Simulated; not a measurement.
# O6Be4Te, r2SCAN: a self-consistent calculation at fixed positions

Program: an electronic-structure code (development build), plane waves with its own PAW datasets. The cell is a crystal's, with a point defect. It was generated, and needn't be a real material.

## Input

Lengths are in Å, energies in eV and positions fractional. Keys for the starting density, mixing and convergence are left out.

```yaml
crystal:
  lattice:
    - [-0.048781, 3.773924, 3.803668]
    - [3.753891, -0.041308, 3.796195]
    - [3.739449, 3.752008, -0.026866]
  atoms:
    - { symbol: O, position: [0.755268, 0.769691, 0.727866] }
    - { symbol: O, position: [0.755997, 0.248583, 0.240962] }
    - { symbol: O, position: [0.743944, 0.233039, 0.776349] }
    - { symbol: O, position: [0.257234, 0.720008, 0.749452] }
    - { symbol: O, position: [0.250835, 0.737327, 0.251381] }
    - { symbol: O, position: [0.273777, 0.258497, 0.742048] }
    - { symbol: Be, position: [0.626206, 0.622264, 0.618689] }
    - { symbol: Be, position: [0.115078, 0.607481, 0.625447] }
    - { symbol: Be, position: [0.651798, 0.598803, 0.113227] }
    - { symbol: Be, position: [0.658634, 0.11157, 0.595029] }
    - { symbol: Te, position: [0.006378, 0.000861, 0.977634] }
kpoints:
  mp_grid: { grid: [4, 4, 4], shift: [0.0, 0.5, 0.5] }
magnetization:
  spin_polarized: false
scf:
  occupations: { method: fermi_dirac }
  lower_state_search: "off"
hamiltonian:
  pseudopotentials: { kind: paw }
  xc: r2scan
total_charge: 2
basis:
  ecutwfc: 500
```

## Result

- Free energy: -10798.7128 eV per cell, -981.7012 eV per atom (its zero depends on the PAW datasets)
- Energy extrapolated to zero smearing: -10798.6763 eV per cell
- Valence electrons: 58
- k-points at the start of the run: 32
- Spin: not polarised

Electrons near each atom are the smooth valence density's integral over a sphere (radii in Å: O 0.95, Be 1.31, Te 1.40). The spheres may overlap, only waves up to 11 Å⁻¹ are summed, and the values aren't ionic charges.

| Atom | Electrons |
|---|---|
| O 1 | 5.94 |
| O 2 | 5.89 |
| O 3 | 5.89 |
| O 4 | 5.80 |
| O 5 | 5.72 |
| O 6 | 5.77 |
| Be 7 | 3.08 |
| Be 8 | 4.84 |
| Be 9 | 3.27 |
| Be 10 | 4.82 |
| Te 11 | 14.96 |

Long-wave Fourier components of the smooth valence density, as its integral over the cell times exp(-iG·r), in electrons:

| h k l | d, Å | Re | Im |
|---|---|---|---|
| 1 0 0 | 4.406 | 9.78 | 0.84 |
| 0 1 0 | 4.394 | 9.83 | 0.69 |
| 0 0 1 | 4.371 | 10.2 | 13.5 |
| 1 1 1 | 4.330 | 9.32 | -11.2 |
| 1 1 0 | 3.813 | 20.9 | 3.21 |
| 1 0 1 | 3.783 | 10.3 | 0.64 |
| 0 1 1 | 3.771 | 9.93 | 0.02 |
| 1 0 -1 | 2.693 | 8.19 | 0.04 |
| 1 -1 0 | 2.693 | -0.14 | 1.53 |
| 0 1 -1 | 2.693 | 8.36 | -2.72 |
| 2 1 1 | 2.679 | 8.59 | 1.44 |
| 1 2 1 | 2.669 | 8.45 | 0.67 |
| 1 1 2 | 2.648 | -0.20 | 1.69 |
| 2 1 0 | 2.301 | 8.04 | -0.37 |

This state isn't known to be the ground state.
